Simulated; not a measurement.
# Cr3Al12, r2SCAN: a self-consistent calculation at fixed positions

Program: an electronic-structure code (development build), plane waves with its own PAW datasets. The cell is strained, with displaced atoms. It was generated, and needn't be a real material.

## Input

Lengths are in Å, energies in eV and positions fractional. Keys for the starting density, mixing and convergence are left out.

```yaml
crystal:
  lattice:
    - [5.260638, -0.003511, -0.025508]
    - [2.636247, -8.832213, 0.003824]
    - [0.962068, 0.008947, -5.070908]
  atoms:
    - { symbol: Cr, position: [0.249867, 0.272591, 0.248965] }
    - { symbol: Cr, position: [0.640108, 0.700816, 0.183716] }
    - { symbol: Al, position: [0.197472, 0.002802, 0.008636] }
    - { symbol: Cr, position: [0.814181, 0.991587, 0.821293] }
    - { symbol: Al, position: [0.573659, 0.027741, 0.371133] }
    - { symbol: Al, position: [0.834674, 0.235173, 0.115602] }
    - { symbol: Al, position: [0.097476, 0.735694, 0.030749] }
    - { symbol: Al, position: [0.478962, 0.234435, 0.688447] }
    - { symbol: Al, position: [0.705041, 0.758233, 0.680635] }
    - { symbol: Al, position: [0.013335, 0.151312, 0.564183] }
    - { symbol: Al, position: [0.174967, 0.865207, 0.52175] }
    - { symbol: Al, position: [0.896927, 0.473326, 0.413108] }
    - { symbol: Al, position: [0.282259, 0.539412, 0.467531] }
    - { symbol: Al, position: [0.976175, 0.489675, 0.906381] }
    - { symbol: Al, position: [0.438965, 0.512732, 0.950838] }
kpoints:
  mp_grid: { grid: [4, 2, 4], shift: [0.5, 0.5, 0.0] }
magnetization:
  spin_polarized: false
scf:
  occupations: { method: cold, width: 0.0488 }
  lower_state_search: "off"
hamiltonian:
  pseudopotentials: { kind: paw }
  xc: r2scan
basis:
  ecutwfc: 500
```

## Result

- Free energy: -16629.8712 eV per cell, -1108.6581 eV per atom (its zero depends on the PAW datasets)
- Energy extrapolated to zero smearing: -16629.8714 eV per cell
- Valence electrons: 78
- k-points at the start of the run: 16
- Spin: not polarised

Electrons near each atom are the smooth valence density's integral over a sphere (radii in Å: Cr 1.40, Al 1.40). The spheres may overlap, only waves up to 11 Å⁻¹ are summed, and the values aren't ionic charges.

| Atom | Electrons |
|---|---|
| Cr 1 | 13.68 |
| Cr 2 | 13.43 |
| Al 3 | 2.21 |
| Cr 4 | 13.77 |
| Al 5 | 2.15 |
| Al 6 | 2.24 |
| Al 7 | 2.34 |
| Al 8 | 2.17 |
| Al 9 | 2.14 |
| Al 10 | 2.63 |
| Al 11 | 2.34 |
| Al 12 | 2.53 |
| Al 13 | 2.24 |
| Al 14 | 2.42 |
| Al 15 | 2.34 |

Long-wave Fourier components of the smooth valence density, as its integral over the cell times exp(-iG·r), in electrons:

| h k l | d, Å | Re | Im |
|---|---|---|---|
| 0 1 0 | 8.830 | 5.93 | -0.20 |
| 0 0 1 | 5.066 | 8.89 | -10.8 |
| 1 1 0 | 4.959 | -12.7 | 2.85 |
| 1 0 0 | 4.954 | -0.05 | 6.68 |
| 0 2 0 | 4.415 | -6.96 | -3.72 |
| 0 1 -1 | 4.402 | 4.69 | -9.59 |
| 0 1 1 | 4.387 | -0.38 | 19.7 |
| 1 0 1 | 3.922 | -12.2 | 16.8 |
| 1 1 1 | 3.919 | -15.8 | 19.3 |
| 1 2 0 | 3.886 | 16.7 | 16.3 |
| 1 -1 0 | 3.878 | 23.9 | 14.7 |
| 0 2 -1 | 3.335 | 4.44 | -27.0 |
| 1 -1 1 | 3.322 | 2.92 | -8.03 |
| 0 2 1 | 3.322 | -2.54 | 23.0 |

This state isn't known to be the ground state.
